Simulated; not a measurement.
# U2Sb2, PBE +U: a self-consistent calculation at fixed positions

Program: an electronic-structure code (development build), plane waves with its own PAW datasets. The cell is a known structure type with other elements put in, at an estimated volume. It was generated, and needn't be a real material.

## Input

Lengths are in Å, energies in eV and positions fractional. Keys for the starting density, mixing and convergence are left out.

```yaml
crystal:
  lattice:
    - [6.44612505, 3.22306253, 3.22306253]
    - [3.22306253, 6.44612505, 3.22306253]
    - [3.22306253, 3.22306253, 6.44612505]
  atoms:
    - { symbol: U, position: [0.0, 0.0, 0.0], spin: 3.0 }
    - { symbol: U, position: [0.5, 0.5, 0.5], spin: 3.0 }
    - { symbol: Sb, position: [0.25, 0.25, 0.25] }
    - { symbol: Sb, position: [0.75, 0.75, 0.75] }
kpoints:
  mp_grid: { grid: [5, 5, 5], shift: [0.5, 0.5, 0.5] }
magnetization:
  spin_polarized: true
scf:
  occupations: { method: fermi_dirac }
hamiltonian:
  pseudopotentials: { kind: paw }
  xc: pbe
  hubbard:
    projectors: all-electron-ortho-atomic
    sites: [{ species: U, l: f, u_eff: 7.28 }]
basis:
  ecutwfc: 420
```

## Result

- Free energy: -41148.6216 eV per cell, -10287.1554 eV per atom (its zero depends on the PAW datasets)
- Energy extrapolated to zero smearing: -41148.6107 eV per cell
- Valence electrons: 58
- k-points at the start of the run: 19
- Spin: collinear
- Total spin moment of the cell: about 5.9 μB

Electrons near each atom are the smooth valence density's integral over a sphere (radii in Å: U 1.40, Sb 1.40). The spheres may overlap, only waves up to 11 Å⁻¹ are summed, and the values aren't ionic charges. The spin moments are the program's own, from other spheres that don't overlap.

| Atom | Electrons | Spin moment, μB |
|---|---|---|
| U 1 | 10.87 | 2.85 |
| U 2 | 10.87 | 2.85 |
| Sb 3 | 13.28 | -0.10 |
| Sb 4 | 13.28 | -0.10 |

Long-wave Fourier components of the smooth valence density, as the integral over the cell of the density times exp(-iG·r), in electrons:

| h k l | d, Å | Re | Im |
|---|---|---|---|
| 2 2 2 | 3.722 | -6.16 | 0.00 |
| 0 1 1 | 3.722 | -6.12 | 0.00 |
| 1 0 1 | 3.722 | -6.12 | 0.00 |
| 1 1 0 | 3.722 | -6.12 | 0.00 |
| 1 1 2 | 3.223 | 31.3 | 0.00 |
| 1 2 1 | 3.223 | 31.3 | 0.00 |
| 2 1 1 | 3.223 | 31.3 | 0.00 |
| 2 3 3 | 2.279 | 20.0 | 0.00 |
| 3 2 3 | 2.279 | 20.0 | 0.00 |
| 3 3 2 | 2.279 | 20.0 | 0.00 |
| 0 1 -1 | 2.279 | 20.1 | 0.00 |
| 1 0 -1 | 2.279 | 20.1 | 0.00 |
| 1 -1 0 | 2.279 | 20.1 | 0.00 |
| 3 3 4 | 1.944 | -7.02 | 0.00 |

This state isn't known to be the ground state. An open f shell has many self-consistent states, and a run often ends in a higher one.
